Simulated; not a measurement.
# InNiBr6, r2SCAN +U: a self-consistent calculation at fixed positions

Program: an electronic-structure code (development build), plane waves with its own PAW datasets. The cell is a crystal's, with a point defect. It was generated, and needn't be a real material.

## Input

Lengths are in Å, energies in eV and positions fractional. Keys for the starting density, mixing and convergence are left out.

```yaml
crystal:
  lattice:
    - [3.182146, 5.495898, 0.009445]
    - [3.186515, -5.498425, 0.003995]
    - [2.073785, -0.003742, -5.875431]
  atoms:
    - { symbol: In, position: [0.179012, 0.833313, 0.519423] }
    - { symbol: Ni, position: [0.868337, 0.197368, 0.4983] }
    - { symbol: Br, position: [0.583897, 0.945172, 0.261918] }
    - { symbol: Br, position: [0.995689, 0.348377, 0.748248] }
    - { symbol: Br, position: [0.433596, 0.082502, 0.685912] }
    - { symbol: Br, position: [0.927777, 0.5499, 0.245429] }
    - { symbol: Br, position: [0.759658, 0.771362, 0.779405] }
    - { symbol: Br, position: [0.201602, 0.148252, 0.293699] }
kpoints:
  mp_grid: { grid: [4, 4, 3], shift: [0.5, 0.0, 0.0] }
magnetization:
  spin_polarized: false
scf:
  occupations: { method: fermi_dirac, width: 0.1333 }
  lower_state_search: "off"
hamiltonian:
  pseudopotentials: { kind: paw }
  xc: r2scan
  hubbard:
    projectors: all-electron-ortho-atomic
    sites: [{ species: Ni, l: d, u_eff: 6.23 }]
total_charge: 2
basis:
  ecutwfc: 500
```

## Result

- Free energy: -28220.7474 eV per cell, -3527.5934 eV per atom (its zero depends on the PAW datasets)
- Energy extrapolated to zero smearing: -28220.5570 eV per cell
- Valence electrons: 71
- k-points at the start of the run: 24
- Spin: not polarised

Electrons near each atom are the smooth valence density's integral over a sphere (radii in Å: In 1.40, Ni 1.38, Br 1.40). The spheres may overlap, only waves up to 11 Å⁻¹ are summed, and the values aren't ionic charges.

| Atom | Electrons |
|---|---|
| In 1 | 12.01 |
| Ni 2 | 17.83 |
| Br 3 | 5.95 |
| Br 4 | 6.21 |
| Br 5 | 6.20 |
| Br 6 | 5.91 |
| Br 7 | 5.84 |
| Br 8 | 6.20 |

Eigenvalues of the Hubbard occupation matrices (for one spin):

- Ni 2 3d: 0.62 0.70 0.99 0.99 0.99

Long-wave Fourier components of the smooth valence density, as its integral over the cell times exp(-iG·r), in electrons:

| h k l | d, Å | Re | Im |
|---|---|---|---|
| 0 0 1 | 5.880 | -30.1 | 0.80 |
| 1 -1 0 | 5.497 | -16.9 | 4.54 |
| 0 1 0 | 5.274 | 15.6 | -8.64 |
| 1 0 0 | 5.273 | 17.7 | 5.57 |
| 0 1 1 | 4.657 | -13.0 | 8.66 |
| 1 0 1 | 4.652 | -14.8 | -0.07 |
| 1 -1 -1 | 4.018 | 13.6 | -4.93 |
| 1 -1 1 | 4.013 | 12.5 | -3.65 |
| 1 0 -1 | 3.459 | -10.9 | -1.00 |
| 0 1 -1 | 3.458 | -10.3 | 8.65 |
| 1 -2 0 | 3.130 | -19.0 | -3.42 |
| 2 -1 0 | 3.128 | -22.8 | 4.06 |
| 1 1 1 | 3.128 | -19.4 | 7.94 |
| 1 1 0 | 3.005 | 5.71 | -9.71 |

This state isn't known to be the ground state.
